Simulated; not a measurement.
# Ba2Hg, a composed functional: a self-consistent calculation at fixed positions

Program: an electronic-structure code (development build), plane waves with its own PAW datasets. The cell matches entry 1542139 of the Crystallography Open Database, at 1.045 times its volume per atom.

## Input

Lengths are in Å, energies in eV and positions fractional. Keys for the starting density, mixing and convergence are left out.

```yaml
crystal:
  lattice:
    - [-2.13090943, 2.13090943, 7.70678909]
    - [2.13090943, -2.13090943, 7.70678909]
    - [2.13090943, 2.13090943, -7.70678909]
  atoms:
    - { symbol: Ba, position: [0.37, 0.37, 0.0] }
    - { symbol: Ba, position: [0.63, 0.63, 0.0] }
    - { symbol: Hg, position: [0.0, 0.0, 0.0] }
kpoints:
  mp_grid: { grid: [5, 5, 6], shift: [0.0, 0.0, 0.5] }
magnetization:
  spin_polarized: false
scf:
  occupations: { method: fermi_dirac }
  lower_state_search: "off"
hamiltonian:
  pseudopotentials: { kind: paw }
  xc: { exchange: slater, correlation: lyp }
basis:
  ecutwfc: 420
```

## Result

- Free energy: -24835.2946 eV per cell, -8278.4315 eV per atom (its zero depends on the PAW datasets)
- Energy extrapolated to zero smearing: -24835.2471 eV per cell
- Valence electrons: 40
- k-points at the start of the run: 45
- Spin: not polarised

Electrons near each atom are the smooth valence density's integral over a sphere (radii in Å: Ba 1.40, Hg 1.40). The spheres may overlap, only waves up to 11 Å⁻¹ are summed, and the values aren't ionic charges.

| Atom | Electrons |
|---|---|
| Ba 1 | 7.31 |
| Ba 2 | 7.31 |
| Hg 3 | 18.55 |

Long-wave Fourier components of the smooth valence density, as its integral over the cell times exp(-iG·r), in electrons:

| h k l | d, Å | Re | Im |
|---|---|---|---|
| 1 1 -1 | 7.707 | 17.6 | 0.00 |
| 1 0 -1 | 4.108 | 8.19 | 0.00 |
| 0 1 0 | 4.108 | 8.19 | 0.00 |
| 0 1 -1 | 4.108 | 8.19 | 0.00 |
| 1 0 0 | 4.108 | 8.19 | 0.00 |
| 2 2 -2 | 3.853 | 5.12 | 0.00 |
| 2 1 -2 | 3.280 | 19.4 | 0.00 |
| 1 2 -2 | 3.280 | 19.4 | 0.00 |
| 1 2 -1 | 3.280 | 19.4 | 0.00 |
| 2 1 -1 | 3.280 | 19.4 | 0.00 |
| 0 0 1 | 3.014 | 19.4 | 0.00 |
| 1 -1 0 | 3.014 | 19.4 | 0.00 |
| 1 1 -2 | 2.807 | 11.2 | 0.00 |
| 2 0 -1 | 2.807 | 11.2 | 0.00 |

This state isn't known to be the ground state.
